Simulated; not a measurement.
# Nd2Nb2O8, PBE: a self-consistent calculation at fixed positions

Program: an electronic-structure code (development build), plane waves with its own PAW datasets. The cell is strained, with displaced atoms. It was generated, and needn't be a real material.

## Input

Lengths are in Å, energies in eV and positions fractional. Keys for the starting density, mixing and convergence are left out.

```yaml
crystal:
  lattice:
    - [-0.41547, 0.005943, 5.282015]
    - [5.620254, -0.003064, 0.001728]
    - [2.599233, 5.8159, 2.648155]
  atoms:
    - { symbol: Nd, position: [0.882946, 0.1399, 0.22928] }
    - { symbol: Nd, position: [0.134967, 0.832846, 0.759536] }
    - { symbol: Nb, position: [0.315798, 0.561657, 0.302029] }
    - { symbol: Nb, position: [0.662733, 0.39081, 0.700003] }
    - { symbol: O, position: [0.554282, 0.34336, 0.397988] }
    - { symbol: O, position: [0.054428, 0.781231, 0.473335] }
    - { symbol: O, position: [0.521278, 0.694315, 0.580603] }
    - { symbol: O, position: [0.96749, 0.272261, 0.56066] }
    - { symbol: O, position: [0.770136, 0.426041, 0.931679] }
    - { symbol: O, position: [0.329887, 0.192313, 0.907736] }
    - { symbol: O, position: [0.213662, 0.570521, 0.070499] }
    - { symbol: O, position: [0.707235, 0.85062, 0.109503] }
kpoints:
  mp_grid: { grid: [4, 4, 3], shift: [0.0, 0.5, 0.5] }
magnetization:
  spin_polarized: false
scf:
  occupations: { method: fermi_dirac }
  lower_state_search: "off"
hamiltonian:
  pseudopotentials: { kind: paw }
  xc: pbe
basis:
  ecutwfc: 420
```

## Result

- Free energy: -28317.1317 eV per cell, -2359.7610 eV per atom (its zero depends on the PAW datasets)
- Energy extrapolated to zero smearing: -28316.5016 eV per cell
- Valence electrons: 102
- k-points at the start of the run: 24
- Spin: not polarised

Electrons near each atom are the smooth valence density's integral over a sphere (radii in Å: Nd 1.40, Nb 1.40, O 0.95). The spheres may overlap, only waves up to 11 Å⁻¹ are summed, and the values aren't ionic charges.

| Atom | Electrons |
|---|---|
| Nd 1 | 11.46 |
| Nd 2 | 11.49 |
| Nb 3 | 11.70 |
| Nb 4 | 12.39 |
| O 5 | 5.70 |
| O 6 | 5.64 |
| O 7 | 5.70 |
| O 8 | 5.80 |
| O 9 | 5.70 |
| O 10 | 5.77 |
| O 11 | 5.76 |
| O 12 | 5.59 |

Long-wave Fourier components of the smooth valence density, as its integral over the cell times exp(-iG·r), in electrons:

| h k l | d, Å | Re | Im |
|---|---|---|---|
| 0 0 1 | 5.814 | -5.34 | 0.07 |
| 0 1 0 | 5.050 | -14.4 | -1.68 |
| 0 1 1 | 5.046 | 3.49 | -2.52 |
| 1 0 1 | 4.813 | 0.89 | -1.37 |
| 1 0 0 | 4.805 | 2.84 | 1.17 |
| 1 -1 0 | 4.003 | -2.44 | -0.33 |
| 1 1 1 | 3.702 | 1.60 | 3.45 |
| 1 -1 1 | 3.300 | 27.4 | -2.71 |
| 1 -1 -1 | 3.293 | -29.0 | 3.79 |
| 0 1 -1 | 3.189 | 3.77 | -1.18 |
| 0 1 2 | 3.186 | 3.82 | -1.16 |
| 1 0 2 | 3.128 | 9.72 | -3.24 |
| 1 1 2 | 3.124 | -27.3 | -0.97 |
| 1 0 -1 | 3.122 | 1.08 | 0.26 |

This state isn't known to be the ground state.
